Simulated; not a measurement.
# Na4Zn2Si2O8F10As2, a composed functional: a self-consistent calculation at fixed positions

Program: an electronic-structure code (development build), plane waves with its own PAW datasets. The cell is a stack of two films. It was generated, and needn't be a real material.

## Input

Lengths are in Å, energies in eV and positions fractional. Keys for the starting density, mixing and convergence are left out.

```yaml
crystal:
  lattice:
    - [5.922531, 0.026013, -0.213418]
    - [-0.025024, -5.681515, -0.144607]
    - [-0.460504, 0.324356, 12.635814]
  atoms:
    - { symbol: Na, position: [0.083708, 0.391416, 0.04315] }
    - { symbol: Na, position: [0.577217, 0.994486, 0.292805] }
    - { symbol: Na, position: [0.093532, 0.86217, 0.422576] }
    - { symbol: Na, position: [0.591954, 0.509651, 0.176332] }
    - { symbol: Zn, position: [0.080355, 0.878099, 0.175462] }
    - { symbol: Zn, position: [0.581084, 0.506415, 0.429165] }
    - { symbol: Si, position: [0.081686, 0.390654, 0.287651] }
    - { symbol: Si, position: [0.586862, 0.005217, 0.056169] }
    - { symbol: O, position: [0.525049, 0.287637, 0.041939] }
    - { symbol: O, position: [0.032181, 0.083206, 0.278263] }
    - { symbol: O, position: [0.549815, 0.852511, 0.446064] }
    - { symbol: O, position: [0.024585, 0.545526, 0.214466] }
    - { symbol: O, position: [0.453394, 0.905006, 0.141041] }
    - { symbol: O, position: [0.946725, 0.483179, 0.383338] }
    - { symbol: O, position: [0.38593, 0.385117, 0.307786] }
    - { symbol: O, position: [0.880123, 0.981123, 0.065782] }
    - { symbol: F, position: [0.401606, 0.433349, 0.8937] }
    - { symbol: F, position: [0.898737, 0.44261, 0.589892] }
    - { symbol: F, position: [0.9258, 0.439571, 0.894531] }
    - { symbol: F, position: [0.430965, 0.433679, 0.588029] }
    - { symbol: F, position: [0.651541, 0.188064, 0.811966] }
    - { symbol: F, position: [0.157978, 0.184132, 0.672474] }
    - { symbol: F, position: [0.669577, 0.924786, 0.58406] }
    - { symbol: F, position: [0.154329, 0.700372, 0.653327] }
    - { symbol: F, position: [0.665869, 0.688328, 0.817109] }
    - { symbol: F, position: [0.17236, 0.945337, 0.894281] }
    - { symbol: As, position: [0.665254, 0.44145, 0.897128] }
    - { symbol: As, position: [0.169103, 0.443707, 0.593243] }
kpoints:
  mp_grid: { grid: [3, 3, 2], shift: [0.5, 0.5, 0.5] }
magnetization:
  spin_polarized: false
scf:
  occupations: { method: fermi_dirac, width: 0.0149 }
  lower_state_search: "off"
hamiltonian:
  pseudopotentials: { kind: paw }
  xc: { exchange: { slater: 0.8, b88: 0.2 }, correlation: pbesol }
basis:
  ecutwfc: 420
```

## Result

- Free energy: -35408.4444 eV per cell, -1264.5873 eV per atom (its zero depends on the PAW datasets)
- Energy extrapolated to zero smearing: -35408.4365 eV per cell
- Valence electrons: 216
- k-points at the start of the run: 9
- Spin: not polarised

Electrons near each atom are the smooth valence density's integral over a sphere (radii in Å: Na 1.40, Zn 1.40, Si 1.40, O 0.95, F 0.96, As 1.40). The spheres may overlap, only waves up to 11 Å⁻¹ are summed, and the values aren't ionic charges.

| Atom | Electrons |
|---|---|
| Na 1 | 8.36 |
| Na 2 | 8.56 |
| Na 3 | 8.29 |
| Na 4 | 8.52 |
| Zn 5 | 12.16 |
| Zn 6 | 11.29 |
| Si 7 | 8.15 |
| Si 8 | 6.00 |
| O 9 | 5.69 |
| O 10 | 5.76 |
| O 11 | 5.37 |
| O 12 | 6.04 |
| O 13 | 5.83 |
| O 14 | 5.75 |
| O 15 | 5.66 |
| O 16 | 5.65 |
| F 17 | 6.89 |
| F 18 | 6.84 |
| F 19 | 6.91 |
| F 20 | 6.88 |
| F 21 | 6.69 |
| F 22 | 6.63 |
| F 23 | 6.42 |
| F 24 | 6.80 |
| F 25 | 6.67 |
| F 26 | 6.47 |
| As 27 | 17.81 |
| As 28 | 17.89 |

Long-wave Fourier components of the smooth valence density, as its integral over the cell times exp(-iG·r), in electrons:

| h k l | d, Å | Re | Im |
|---|---|---|---|
| 0 0 1 | 12.598 | -0.94 | -9.45 |
| 0 0 2 | 6.299 | 4.63 | -0.42 |
| 1 0 0 | 5.910 | -0.29 | 0.81 |
| 0 1 0 | 5.676 | -36.4 | -8.50 |
| 1 0 -1 | 5.507 | -0.85 | 16.9 |
| 0 1 -1 | 5.278 | -5.41 | 8.38 |
| 1 0 1 | 5.207 | -5.56 | 10.8 |
| 0 1 1 | 5.078 | 20.4 | -32.3 |
| 1 0 -2 | 4.476 | 21.7 | 23.9 |
| 0 1 -2 | 4.329 | -19.7 | 4.28 |
| 0 0 3 | 4.199 | -9.95 | 31.1 |
| 1 0 2 | 4.162 | -29.5 | -16.5 |
| 1 -1 0 | 4.118 | 6.53 | -9.51 |
| 0 1 2 | 4.112 | -13.8 | -12.6 |

This state isn't known to be the ground state.
